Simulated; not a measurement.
# CdTe, r2SCAN: a self-consistent calculation at fixed positions

Program: an electronic-structure code (development build), plane waves with its own PAW datasets. The cell matches entry 1010536 of the Crystallography Open Database, at 1.028 times its volume per atom.

## Input

Lengths are in Å, energies in eV and positions fractional. Keys for the starting density, mixing and convergence are left out.

```yaml
crystal:
  lattice:
    - [0.0, 3.2349032, 3.2349032]
    - [3.2349032, 0.0, 3.2349032]
    - [3.2349032, 3.2349032, 0.0]
  atoms:
    - { symbol: Cd, position: [0.0, 0.0, 0.0] }
    - { symbol: Te, position: [0.5, 0.5, 0.5] }
kpoints:
  mp_grid: { grid: [5, 5, 5], shift: [0.0, 0.0, 0.0] }
magnetization:
  spin_polarized: false
scf:
  occupations: { method: methfessel_paxton, width: 0.0219 }
  lower_state_search: "off"
hamiltonian:
  pseudopotentials: { kind: paw }
  xc: r2scan
basis:
  ecutwfc: 500
```

## Result

- Free energy: -15263.5182 eV per cell, -7631.7591 eV per atom (its zero depends on the PAW datasets)
- Energy extrapolated to zero smearing: -15263.5181 eV per cell
- Valence electrons: 36
- k-points at the start of the run: 10
- Spin: not polarised

Electrons near each atom are the smooth valence density's integral over a sphere (radii in Å: Cd 1.40, Te 1.40). The spheres may overlap, only waves up to 11 Å⁻¹ are summed, and the values aren't ionic charges.

| Atom | Electrons |
|---|---|
| Cd 1 | 18.45 |
| Te 2 | 14.04 |

Long-wave Fourier components of the smooth valence density, as its integral over the cell times exp(-iG·r), in electrons:

| h k l | d, Å | Re | Im |
|---|---|---|---|
| 0 0 1 | 3.735 | 4.06 | 0.00 |
| 0 1 0 | 3.735 | 4.06 | 0.00 |
| 1 0 0 | 3.735 | 4.06 | 0.00 |
| 1 1 1 | 3.735 | 4.06 | 0.00 |
| 0 1 1 | 3.235 | 24.0 | 0.00 |
| 1 0 1 | 3.235 | 24.0 | 0.00 |
| 1 1 0 | 3.235 | 24.0 | 0.00 |
| 0 1 -1 | 2.287 | 17.8 | 0.00 |
| 1 0 -1 | 2.287 | 17.8 | 0.00 |
| 1 1 2 | 2.287 | 17.8 | 0.00 |
| 1 2 1 | 2.287 | 17.8 | 0.00 |
| 1 -1 0 | 2.287 | 17.8 | 0.00 |
| 2 1 1 | 2.287 | 17.8 | 0.00 |
| 0 1 2 | 1.951 | 3.29 | 0.00 |

This state isn't known to be the ground state.
